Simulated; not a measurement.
# Sn2Nb2Pt2Nd2O2I2, r2SCAN: a self-consistent calculation at fixed positions

Program: an electronic-structure code (development build), plane waves with its own PAW datasets. The cell is a stack of two films. It was generated, and needn't be a real material.

## Input

Lengths are in Å, energies in eV and positions fractional. Keys for the starting density, mixing and convergence are left out.

```yaml
crystal:
  lattice:
    - [4.332071, 0.017134, -0.009171]
    - [-0.017134, -4.337878, -0.033155]
    - [-0.031928, 0.115433, 14.974708]
  atoms:
    - { symbol: Sn, position: [0.311818, 0.659019, 0.153869] }
    - { symbol: Sn, position: [0.913304, 0.111941, 0.370939] }
    - { symbol: Nb, position: [0.88042, 0.171956, 0.152392] }
    - { symbol: Nb, position: [0.421704, 0.653861, 0.384079] }
    - { symbol: Pt, position: [0.924153, 0.610356, 0.054511] }
    - { symbol: Pt, position: [0.441145, 0.169789, 0.253988] }
    - { symbol: Nd, position: [0.240538, 0.972992, 0.904014] }
    - { symbol: Nd, position: [0.714755, 0.504753, 0.757195] }
    - { symbol: O, position: [0.729616, 0.897425, 0.844099] }
    - { symbol: O, position: [0.181662, 0.403169, 0.846568] }
    - { symbol: I, position: [0.256232, 0.922995, 0.666249] }
    - { symbol: I, position: [0.668028, 0.378685, 0.501328] }
kpoints:
  mp_grid: { grid: [4, 4, 2], shift: [0.5, 0.0, 0.5] }
magnetization:
  spin_polarized: false
scf:
  occupations: { method: fermi_dirac }
  lower_state_search: standard
hamiltonian:
  pseudopotentials: { kind: paw }
  xc: r2scan
basis:
  ecutwfc: 500
```

## Result

- Free energy: -77161.7382 eV per cell, -6430.1449 eV per atom (its zero depends on the PAW datasets)
- Energy extrapolated to zero smearing: -77161.2960 eV per cell
- Valence electrons: 164
- k-points at the start of the run: 16
- Spin: not polarised

Electrons near each atom are the smooth valence density's integral over a sphere (radii in Å: Sn 1.40, Nb 1.40, Pt 1.40, Nd 1.40, O 0.95, I 1.40). The spheres may overlap, only waves up to 11 Å⁻¹ are summed, and the values aren't ionic charges.

| Atom | Electrons |
|---|---|
| Sn 1 | 12.72 |
| Sn 2 | 12.50 |
| Nb 3 | 11.46 |
| Nb 4 | 11.37 |
| Pt 5 | 17.32 |
| Pt 6 | 17.29 |
| Nd 7 | 11.60 |
| Nd 8 | 11.58 |
| O 9 | 5.71 |
| O 10 | 5.69 |
| I 11 | 15.20 |
| I 12 | 15.41 |

Long-wave Fourier components of the smooth valence density, as its integral over the cell times exp(-iG·r), in electrons:

| h k l | d, Å | Re | Im |
|---|---|---|---|
| 0 0 1 | 14.973 | 5.90 | -17.9 |
| 0 0 2 | 7.487 | -15.5 | 1.29 |
| 0 0 3 | 4.991 | -11.8 | -16.0 |
| 0 1 0 | 4.337 | -0.72 | -2.59 |
| 1 0 0 | 4.332 | -3.74 | -2.53 |
| 0 1 -1 | 4.183 | 12.5 | 13.5 |
| 1 0 -1 | 4.166 | 18.7 | -12.3 |
| 1 0 1 | 4.157 | 23.3 | -3.18 |
| 0 1 1 | 4.149 | -16.8 | 16.4 |
| 0 1 -2 | 3.778 | -26.4 | -0.55 |
| 1 0 -2 | 3.757 | 18.6 | 21.8 |
| 0 0 4 | 3.743 | -15.5 | 5.45 |
| 1 0 2 | 3.743 | 11.1 | 7.68 |
| 0 1 2 | 3.728 | -7.97 | 15.5 |

This state isn't known to be the ground state.
